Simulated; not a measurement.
# Cd4Pr2, PBE with spin-orbit coupling: a self-consistent calculation at fixed positions

Program: an electronic-structure code (development build), plane waves with its own PAW datasets. The cell matches entry 1524582 of the Crystallography Open Database, at 0.995 times its volume per atom.

## Input

Lengths are in Å, energies in eV and positions fractional. Keys for the starting density, mixing and convergence are left out.

```yaml
crystal:
  lattice:
    - [5.03470172, 0.0, 0.0]
    - [-2.51735086, 4.36018347, 0.0]
    - [0.0, 0.0, 6.87866247]
  atoms:
    - { symbol: Cd, position: [0.3333, 0.6667, 0.215] }
    - { symbol: Cd, position: [0.3333, 0.6667, 0.715] }
    - { symbol: Cd, position: [0.6667, 0.3333, 0.285] }
    - { symbol: Cd, position: [0.6667, 0.3333, 0.785] }
    - { symbol: Pr, position: [0.0, 0.0, 0.0], spin: 2, spin_axis: [1.0, 0.0, 0.0] }
    - { symbol: Pr, position: [0.0, 0.0, 0.5], spin: 2, spin_axis: [1.0, 0.0, 0.0] }
kpoints:
  mp_grid: { grid: [4, 4, 3], shift: [0.0, 0.0, 0.5] }
magnetization:
  noncollinear: true
  spin_orbit: true
scf:
  occupations: { method: fermi_dirac, width: 0.1297 }
hamiltonian:
  pseudopotentials: { kind: paw_fr }
  xc: pbe
basis:
  ecutwfc: 420
```

## Result

- Free energy: -46912.8462 eV per cell, -7818.8077 eV per atom (its zero depends on the PAW datasets)
- Energy extrapolated to zero smearing: -46912.5208 eV per cell
- Valence electrons: 106
- k-points at the start of the run: 26
- Spin: spinor wavefunctions
- Total spin moment of the cell: about (4.9, 0.0, 0.0) μB

Electrons near each atom are the smooth valence density's integral over a sphere (radii in Å: Cd 1.40, Pr 1.40). The spheres may overlap, only waves up to 11 Å⁻¹ are summed, and the values aren't ionic charges. The spin moments are the program's own, under a smooth weight round each atom that overlaps its neighbours', so an atom can show some of a neighbour's spin and they needn't add up to the total.

| Atom | Electrons | Spin moment (x, y, z), μB |
|---|---|---|
| Cd 1 | 18.81 | 0.01, 0.00, 0.00 |
| Cd 2 | 18.81 | 0.01, 0.00, 0.00 |
| Cd 3 | 18.81 | 0.01, 0.00, 0.00 |
| Cd 4 | 18.81 | 0.01, 0.00, 0.00 |
| Pr 5 | 10.47 | 1.98, 0.00, 0.00 |
| Pr 6 | 10.47 | 1.98, 0.00, 0.00 |

Long-wave Fourier components of the smooth valence density, as its integral over the cell times exp(-iG·r), in electrons:

| h k l | d, Å | Re | Im |
|---|---|---|---|
| 0 1 0 | 4.360 | -15.9 | 0.00 |
| 1 0 0 | 4.360 | -15.9 | 0.00 |
| 1 -1 0 | 4.360 | -15.9 | 0.00 |
| 0 0 2 | 3.439 | -39.7 | 0.00 |
| 0 1 2 | 2.700 | 50.4 | 0.00 |
| 0 1 -2 | 2.700 | 13.7 | 0.00 |
| 1 0 2 | 2.700 | 13.7 | 0.00 |
| 1 0 -2 | 2.700 | 50.4 | 0.00 |
| 1 -1 2 | 2.700 | 50.4 | 0.00 |
| 1 -1 -2 | 2.700 | 13.7 | 0.00 |
| 1 1 0 | 2.517 | 55.3 | 0.00 |
| 1 -2 0 | 2.517 | 55.3 | 0.00 |
| 2 -1 0 | 2.517 | 55.3 | 0.00 |
| 0 2 0 | 2.180 | -13.9 | 0.00 |

This state isn't known to be the ground state. An open f shell has many self-consistent states, and a run often ends in a higher one.
